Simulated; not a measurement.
# Mg4Pt2H2, r2SCAN: a self-consistent calculation at fixed positions

Program: an electronic-structure code (development build), plane waves with its own PAW datasets. The cell is a known structure type with other elements put in, at an estimated volume. It was generated, and needn't be a real material.

## Input

Lengths are in Å, energies in eV and positions fractional. Keys for the starting density, mixing and convergence are left out.

```yaml
crystal:
  lattice:
    - [2.033385, 3.521925, 0.0]
    - [-2.033385, 3.521925, 0.0]
    - [0.0, 0.0, 8.166045]
  atoms:
    - { symbol: Mg, position: [0.33333, 0.33334, 0.5782] }
    - { symbol: Mg, position: [0.66666, 0.66667, 0.0782] }
    - { symbol: Mg, position: [0.33333, 0.33334, 0.9218] }
    - { symbol: Mg, position: [0.66667, 0.66667, 0.4218] }
    - { symbol: Pt, position: [0.33333, 0.33334, 0.25] }
    - { symbol: Pt, position: [0.66666, 0.66667, 0.75] }
    - { symbol: H, position: [0.0, 0.0, 0.25] }
    - { symbol: H, position: [0.0, 0.0, 0.75] }
kpoints:
  mp_grid: { grid: [5, 5, 3], shift: [0.0, 0.0, 0.5] }
magnetization:
  spin_polarized: false
scf:
  occupations: { method: gaussian, width: 0.2786 }
  lower_state_search: "off"
hamiltonian:
  pseudopotentials: { kind: paw }
  xc: r2scan
basis:
  ecutwfc: 500
```

## Result

- Free energy: -32811.9207 eV per cell, -4101.4901 eV per atom (its zero depends on the PAW datasets)
- Energy extrapolated to zero smearing: -32811.8978 eV per cell
- Valence electrons: 78
- k-points at the start of the run: 10
- Spin: not polarised

Electrons near each atom are the smooth valence density's integral over a sphere (radii in Å: Mg 1.40, Pt 1.40, H 0.66). The spheres may overlap, only waves up to 11 Å⁻¹ are summed, and the values aren't ionic charges.

| Atom | Electrons |
|---|---|
| Mg 1 | 9.21 |
| Mg 2 | 9.21 |
| Mg 3 | 9.21 |
| Mg 4 | 9.21 |
| Pt 5 | 17.10 |
| Pt 6 | 17.10 |
| H 7 | 0.48 |
| H 8 | 0.48 |

Long-wave Fourier components of the smooth valence density, as its integral over the cell times exp(-iG·r), in electrons:

| h k l | d, Å | Re | Im |
|---|---|---|---|
| 0 0 2 | 4.083 | -11.0 | 0.00 |
| 0 1 0 | 3.522 | -26.3 | 0.00 |
| 1 0 0 | 3.522 | -26.3 | 0.00 |
| 1 1 0 | 3.522 | -26.3 | 0.00 |
| 0 1 1 | 3.234 | -8.24 | 0.00 |
| 0 1 -1 | 3.234 | 8.24 | 0.00 |
| 1 0 1 | 3.234 | -8.24 | 0.00 |
| 1 0 -1 | 3.234 | 8.24 | 0.00 |
| 1 1 1 | 3.234 | 8.24 | 0.00 |
| 1 1 -1 | 3.234 | -8.24 | 0.00 |
| 0 1 2 | 2.667 | 1.00 | 0.00 |
| 0 1 -2 | 2.667 | 1.00 | 0.00 |
| 1 0 2 | 2.667 | 1.00 | 0.00 |
| 1 0 -2 | 2.667 | 1.00 | 0.00 |

This state isn't known to be the ground state.
